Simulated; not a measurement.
# Co2Ge2Ce2, PBE: a self-consistent calculation at fixed positions

Program: an electronic-structure code (development build), plane waves with its own PAW datasets. The cell is a crystal's, with a point defect. It was generated, and needn't be a real material.

## Input

Lengths are in Å, energies in eV and positions fractional. Keys for the starting density, mixing and convergence are left out.

```yaml
crystal:
  lattice:
    - [4.060211, -0.014828, -0.009233]
    - [-0.014828, 4.079171, -0.011587]
    - [-0.0152, -0.019075, 6.73384]
  atoms:
    - { symbol: Co, position: [0.005068, 0.001778, 0.024741] }
    - { symbol: Ge, position: [0.501003, 0.464463, 0.994557] }
    - { symbol: Co, position: [0.009683, 0.497414, 0.830141] }
    - { symbol: Ge, position: [0.480782, 0.008299, 0.183146] }
    - { symbol: Ce, position: [0.95983, 0.484069, 0.340363] }
    - { symbol: Ce, position: [0.517764, 0.967022, 0.689398] }
kpoints:
  mp_grid: { grid: [5, 5, 3], shift: [0.5, 0.5, 0.0] }
magnetization:
  spin_polarized: false
scf:
  occupations: { method: fermi_dirac }
  lower_state_search: "off"
hamiltonian:
  pseudopotentials: { kind: paw }
  xc: pbe
basis:
  ecutwfc: 420
```

## Result

- Free energy: -31994.2902 eV per cell, -5332.3817 eV per atom (its zero depends on the PAW datasets)
- Energy extrapolated to zero smearing: -31994.0705 eV per cell
- Valence electrons: 86
- k-points at the start of the run: 38
- Spin: not polarised

Electrons near each atom are the smooth valence density's integral over a sphere (radii in Å: Co 1.39, Ge 1.40, Ce 1.40). The spheres may overlap, only waves up to 11 Å⁻¹ are summed, and the values aren't ionic charges.

| Atom | Electrons |
|---|---|
| Co 1 | 17.04 |
| Ge 2 | 13.52 |
| Co 3 | 16.91 |
| Ge 4 | 13.56 |
| Ce 5 | 9.44 |
| Ce 6 | 9.42 |

Long-wave Fourier components of the smooth valence density, as its integral over the cell times exp(-iG·r), in electrons:

| h k l | d, Å | Re | Im |
|---|---|---|---|
| 0 0 1 | 6.734 | 32.7 | 1.07 |
| 0 1 0 | 4.079 | 0.14 | -2.75 |
| 1 0 0 | 4.060 | 6.16 | -0.12 |
| 0 1 -1 | 3.498 | 3.78 | 11.0 |
| 1 0 -1 | 3.484 | 4.19 | -11.2 |
| 0 1 1 | 3.480 | 0.06 | -16.8 |
| 1 0 1 | 3.470 | 4.48 | 6.67 |
| 0 0 2 | 3.367 | 2.39 | 1.38 |
| 1 -1 0 | 2.888 | -8.29 | -2.44 |
| 1 1 0 | 2.867 | -8.28 | -0.44 |
| 1 -1 1 | 2.655 | 10.6 | -6.54 |
| 1 -1 -1 | 2.654 | 18.0 | 1.28 |
| 1 1 -1 | 2.645 | 16.1 | 6.30 |
| 1 1 1 | 2.631 | 12.2 | -1.95 |

This state isn't known to be the ground state.
